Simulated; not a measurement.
# Br2N2Hf2Pr2Pd4Si4, PBE: a self-consistent calculation at fixed positions

Program: an electronic-structure code (development build), plane waves with its own PAW datasets. The cell is a stack of two films. It was generated, and needn't be a real material.

## Input

Lengths are in Å, energies in eV and positions fractional. Keys for the starting density, mixing and convergence are left out.

```yaml
crystal:
  lattice:
    - [4.167164, -0.035736, 0.019073]
    - [-0.033351, 3.960434, -0.066518]
    - [0.090028, -0.336416, 20.149066]
  atoms:
    - { symbol: Br, position: [0.125823, 0.934552, 0.223896] }
    - { symbol: Br, position: [0.612631, 0.493788, 0.353271] }
    - { symbol: "N", position: [0.128405, 0.961008, 0.069737] }
    - { symbol: "N", position: [0.625287, 0.489913, 0.095828] }
    - { symbol: Hf, position: [0.07202, 0.450012, 0.129245] }
    - { symbol: Hf, position: [0.632122, 0.950749, 0.055926] }
    - { symbol: Pr, position: [0.732862, 0.540756, 0.517118] }
    - { symbol: Pr, position: [0.213571, 0.066312, 0.796311] }
    - { symbol: Pd, position: [0.703785, 0.988113, 0.659265] }
    - { symbol: Pd, position: [0.276847, 0.561773, 0.943459] }
    - { symbol: Pd, position: [0.221336, 0.54154, 0.660328] }
    - { symbol: Pd, position: [0.735881, 0.052167, 0.939313] }
    - { symbol: Si, position: [0.226743, 0.082517, 0.589154] }
    - { symbol: Si, position: [0.751401, 0.549672, 0.863002] }
    - { symbol: Si, position: [0.231306, 0.037568, 0.446964] }
    - { symbol: Si, position: [0.773997, 0.534826, 0.727009] }
kpoints:
  mp_grid: { grid: [4, 5, 1], shift: [0.5, 0.5, 0.0] }
magnetization:
  spin_polarized: false
scf:
  occupations: { method: fermi_dirac }
  lower_state_search: "off"
hamiltonian:
  pseudopotentials: { kind: paw }
  xc: pbe
basis:
  ecutwfc: 420
```

## Result

- Free energy: -82091.2888 eV per cell, -5130.7056 eV per atom (its zero depends on the PAW datasets)
- Energy extrapolated to zero smearing: -82090.7808 eV per cell
- Valence electrons: 190
- k-points at the start of the run: 10
- Spin: not polarised

Electrons near each atom are the smooth valence density's integral over a sphere (radii in Å: Br 1.40, N 1.02, Hf 1.40, Pr 1.40, Pd 1.40, Si 1.40). The spheres may overlap, only waves up to 11 Å⁻¹ are summed, and the values aren't ionic charges.

| Atom | Electrons |
|---|---|
| Br 1 | 6.10 |
| Br 2 | 5.94 |
| N 3 | 4.95 |
| N 4 | 5.07 |
| Hf 5 | 24.08 |
| Hf 6 | 24.51 |
| Pr 7 | 10.34 |
| Pr 8 | 10.39 |
| Pd 9 | 17.52 |
| Pd 10 | 17.18 |
| Pd 11 | 17.60 |
| Pd 12 | 17.45 |
| Si 13 | 3.51 |
| Si 14 | 3.36 |
| Si 15 | 2.81 |
| Si 16 | 3.67 |

Long-wave Fourier components of the smooth valence density, as its integral over the cell times exp(-iG·r), in electrons:

| h k l | d, Å | Re | Im |
|---|---|---|---|
| 0 0 1 | 20.140 | 47.5 | 19.3 |
| 0 0 2 | 10.070 | 27.6 | -47.4 |
| 0 0 3 | 6.713 | 22.9 | -12.4 |
| 0 0 4 | 5.035 | -28.4 | 16.0 |
| 1 0 0 | 4.167 | 0.91 | 5.97 |
| 1 0 1 | 4.087 | 2.46 | -8.76 |
| 1 0 -1 | 4.073 | -1.19 | 9.10 |
| 0 0 5 | 4.028 | -34.1 | -2.65 |
| 0 1 0 | 3.958 | -0.16 | 6.07 |
| 0 1 -1 | 3.909 | 15.8 | -11.4 |
| 1 0 2 | 3.862 | -16.0 | 9.28 |
| 0 1 1 | 3.860 | 11.1 | 10.6 |
| 1 0 -2 | 3.838 | -17.2 | 34.4 |
| 0 1 -2 | 3.727 | 1.39 | -0.17 |

This state isn't known to be the ground state.
